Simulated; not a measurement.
# Cd2V6Sm3NIn, a composed functional: a self-consistent calculation at fixed positions

Program: an electronic-structure code (development build), plane waves with its own PAW datasets. The cell is a stack of two films. It was generated, and needn't be a real material.

## Input

Lengths are in Å, energies in eV and positions fractional. Keys for the starting density, mixing and convergence are left out.

```yaml
crystal:
  lattice:
    - [4.903509, -0.086417, 0.079667]
    - [-0.086417, 4.897896, -0.044115]
    - [0.251978, -0.139529, 15.178785]
  atoms:
    - { symbol: Cd, position: [0.934066, 0.162467, 0.236397] }
    - { symbol: Cd, position: [0.027848, 0.210591, 0.57694] }
    - { symbol: V, position: [0.443061, 0.200192, 0.064732] }
    - { symbol: V, position: [0.408018, 0.204824, 0.40189] }
    - { symbol: V, position: [0.96978, 0.710015, 0.077022] }
    - { symbol: V, position: [0.007573, 0.676303, 0.410643] }
    - { symbol: V, position: [0.431124, 0.755011, 0.226556] }
    - { symbol: V, position: [0.439734, 0.711682, 0.570256] }
    - { symbol: Sm, position: [0.596547, 0.56024, 0.921467] }
    - { symbol: Sm, position: [0.580021, 0.029874, 0.752991] }
    - { symbol: Sm, position: [0.017705, 0.059236, 0.919581] }
    - { symbol: "N", position: [0.587765, 0.074033, 0.922045] }
    - { symbol: In, position: [0.056556, 0.591661, 0.757553] }
kpoints:
  mp_grid: { grid: [4, 4, 2], shift: [0.0, 0.0, 0.5] }
magnetization:
  spin_polarized: false
scf:
  occupations: { method: fermi_dirac, width: 0.037 }
hamiltonian:
  pseudopotentials: { kind: paw }
  xc: { exchange: r2scan, correlation: pbesol }
basis:
  ecutwfc: 500
```

## Result

- Free energy: -64860.3664 eV per cell, -4989.2590 eV per atom (its zero depends on the PAW datasets)
- Energy extrapolated to zero smearing: -64860.3012 eV per cell
- Valence electrons: 184
- k-points at the start of the run: 16
- Spin: not polarised

Electrons near each atom are the smooth valence density's integral over a sphere (radii in Å: Cd 1.40, V 1.40, Sm 1.40, N 1.02, In 1.40). The spheres may overlap, only waves up to 11 Å⁻¹ are summed, and the values aren't ionic charges.

| Atom | Electrons |
|---|---|
| Cd 1 | 18.56 |
| Cd 2 | 18.59 |
| V 3 | 11.60 |
| V 4 | 11.42 |
| V 5 | 11.58 |
| V 6 | 11.42 |
| V 7 | 11.42 |
| V 8 | 11.47 |
| Sm 9 | 13.83 |
| Sm 10 | 13.70 |
| Sm 11 | 13.95 |
| N 12 | 4.91 |
| In 13 | 11.47 |

Long-wave Fourier components of the smooth valence density, as its integral over the cell times exp(-iG·r), in electrons:

| h k l | d, Å | Re | Im |
|---|---|---|---|
| 0 0 1 | 15.171 | 8.95 | 2.66 |
| 0 0 2 | 7.585 | 4.72 | 1.80 |
| 0 0 3 | 5.057 | -4.38 | 18.1 |
| 1 0 0 | 4.899 | 12.3 | -2.61 |
| 0 1 0 | 4.895 | 16.9 | -8.79 |
| 1 0 1 | 4.707 | -13.5 | 11.3 |
| 0 1 -1 | 4.682 | 7.98 | 6.52 |
| 0 1 1 | 4.635 | 1.78 | 1.76 |
| 1 0 -1 | 4.619 | -3.94 | 21.6 |
| 1 0 2 | 4.178 | -9.08 | -14.3 |
| 0 1 -2 | 4.146 | -7.72 | -1.61 |
| 0 1 2 | 4.081 | -10.7 | -4.70 |
| 1 0 -2 | 4.056 | 4.25 | -1.04 |
| 0 0 4 | 3.793 | 7.10 | 2.00 |

This state isn't known to be the ground state.
